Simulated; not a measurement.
# Hg3Ge2S8K2, a composed functional: a self-consistent calculation at fixed positions

Program: an electronic-structure code (development build), plane waves with its own PAW datasets. The cell is strained, with displaced atoms. It was generated, and needn't be a real material.

## Input

Lengths are in Å, energies in eV and positions fractional. Keys for the starting density, mixing and convergence are left out.

```yaml
crystal:
  lattice:
    - [4.512547, 3.992114, 0.058281]
    - [4.721683, -4.232118, 0.101259]
    - [0.59173, 0.029971, -9.622085]
  atoms:
    - { symbol: Hg, position: [0.646262, 0.346676, 0.504738] }
    - { symbol: Hg, position: [0.14148, 0.840013, 0.50998] }
    - { symbol: Hg, position: [0.48272, 0.517522, 0.995996] }
    - { symbol: Ge, position: [0.093415, 0.446609, 0.268856] }
    - { symbol: Ge, position: [0.579214, 0.888489, 0.733222] }
    - { symbol: S, position: [0.226755, 0.258352, 0.454549] }
    - { symbol: S, position: [0.739843, 0.761054, 0.532525] }
    - { symbol: S, position: [0.246849, 0.28964, 0.08019] }
    - { symbol: S, position: [0.72392, 0.770582, 0.927087] }
    - { symbol: S, position: [0.773493, 0.384939, 0.261569] }
    - { symbol: S, position: [0.60062, 0.244102, 0.750387] }
    - { symbol: S, position: [0.170669, 0.746975, 0.251137] }
    - { symbol: S, position: [0.244334, 0.833875, 0.749201] }
    - { symbol: K, position: [0.639287, 0.951978, 0.236511] }
    - { symbol: K, position: [0.0801, 0.376252, 0.765834] }
kpoints:
  mp_grid: { grid: [3, 3, 2], shift: [0.5, 0.0, 0.5] }
magnetization:
  spin_polarized: false
scf:
  occupations: { method: fermi_dirac }
  lower_state_search: "off"
hamiltonian:
  pseudopotentials: { kind: paw }
  xc: { exchange: rpw86, correlation: lyp }
basis:
  ecutwfc: 420
```

## Result

- Free energy: -60752.0548 eV per cell, -4050.1370 eV per atom (its zero depends on the PAW datasets)
- Energy extrapolated to zero smearing: -60752.0547 eV per cell
- Valence electrons: 154
- k-points at the start of the run: 9
- Spin: not polarised

Electrons near each atom are the smooth valence density's integral over a sphere (radii in Å: Hg 1.40, Ge 1.40, S 1.32, K 1.40). The spheres may overlap, only waves up to 11 Å⁻¹ are summed, and the values aren't ionic charges.

| Atom | Electrons |
|---|---|
| Hg 1 | 18.59 |
| Hg 2 | 18.60 |
| Hg 3 | 18.72 |
| Ge 4 | 13.93 |
| Ge 5 | 13.53 |
| S 6 | 5.37 |
| S 7 | 5.40 |
| S 8 | 5.51 |
| S 9 | 5.46 |
| S 10 | 5.63 |
| S 11 | 5.39 |
| S 12 | 5.56 |
| S 13 | 5.53 |
| K 14 | 7.85 |
| K 15 | 7.86 |

Long-wave Fourier components of the smooth valence density, as its integral over the cell times exp(-iG·r), in electrons:

| h k l | d, Å | Re | Im |
|---|---|---|---|
| 0 0 1 | 9.631 | -21.7 | 1.56 |
| 0 1 0 | 6.297 | -20.2 | 4.29 |
| 1 0 0 | 5.981 | -16.7 | -1.97 |
| 0 1 1 | 5.328 | -25.3 | 16.5 |
| 0 1 -1 | 5.215 | -6.64 | -14.2 |
| 1 0 1 | 5.164 | -24.8 | -18.8 |
| 1 0 -1 | 5.002 | -10.6 | 14.3 |
| 0 0 2 | 4.815 | 7.75 | -0.60 |
| 1 1 0 | 4.609 | 8.64 | 5.39 |
| 1 1 1 | 4.231 | -5.65 | 0.23 |
| 1 -1 0 | 4.108 | -6.63 | -0.53 |
| 1 1 -1 | 4.087 | -20.7 | -2.59 |
| 0 1 2 | 3.869 | -12.0 | -5.90 |
| 1 0 2 | 3.817 | -14.5 | 3.83 |

This state isn't known to be the ground state.
